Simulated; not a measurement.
# B, r2SCAN: a self-consistent calculation at fixed positions

Program: an electronic-structure code (development build), plane waves with its own PAW datasets. The system is an isolated atom, molecule or cluster in a periodic box.

## Input

Lengths are in Å, energies in eV and positions fractional. Keys for the starting density, mixing and convergence are left out.

```yaml
crystal:
  lattice:
    - [10.722999, 0.0, 0.0]
    - [0.0, 10.722999, 0.0]
    - [0.0, 0.0, 10.722999]
  atoms:
    - { symbol: B, position: [0.5, 0.5, 0.5], spin: 1.0 }
kpoints:
  mp_grid: { grid: [1, 1, 1], shift: [0.0, 0.0, 0.0] }
magnetization:
  spin_polarized: true
scf:
  occupations: { method: fermi_dirac }
hamiltonian:
  pseudopotentials: { kind: paw }
  xc: r2scan
basis:
  ecutwfc: 500
```

## Result

- Free energy: -150.3634 eV per cell, -150.3634 eV per atom (its zero depends on the PAW datasets)
- Energy extrapolated to zero smearing: -150.3621 eV per cell
- Valence electrons: 3
- k-points at the start of the run: 1 (the crystal's symmetry wasn't imposed)
- Spin: collinear
- Total spin moment of the cell: about 1.0 μB

Electrons near each atom are the smooth valence density's integral over a sphere (radii in Å: B 1.15). The spheres may overlap, only waves up to 11 Å⁻¹ are summed, and the values aren't ionic charges. The spin moments are the program's own, from other spheres that don't overlap.

| Atom | Electrons | Spin moment, μB |
|---|---|---|
| B 1 | 1.89 | 1.00 |

Long-wave Fourier components of the smooth valence density, as its integral over the cell times exp(-iG·r), in electrons:

| h k l | d, Å | Re | Im |
|---|---|---|---|
| 0 0 1 | 10.723 | -2.75 | 0.00 |
| 0 1 0 | 10.723 | -2.80 | 0.00 |
| 1 0 0 | 10.723 | -2.75 | 0.00 |
| 0 1 1 | 7.582 | 2.57 | 0.00 |
| 0 1 -1 | 7.582 | 2.57 | 0.00 |
| 1 0 1 | 7.582 | 2.62 | 0.00 |
| 1 0 -1 | 7.582 | 2.43 | 0.00 |
| 1 1 0 | 7.582 | 2.57 | 0.00 |
| 1 -1 0 | 7.582 | 2.57 | 0.00 |
| 1 1 1 | 6.191 | -2.45 | 0.00 |
| 1 1 -1 | 6.191 | -2.27 | 0.00 |
| 1 -1 1 | 6.191 | -2.45 | 0.00 |
| 1 -1 -1 | 6.191 | -2.27 | 0.00 |
| 0 0 2 | 5.362 | 2.13 | 0.00 |

This state isn't known to be the ground state.
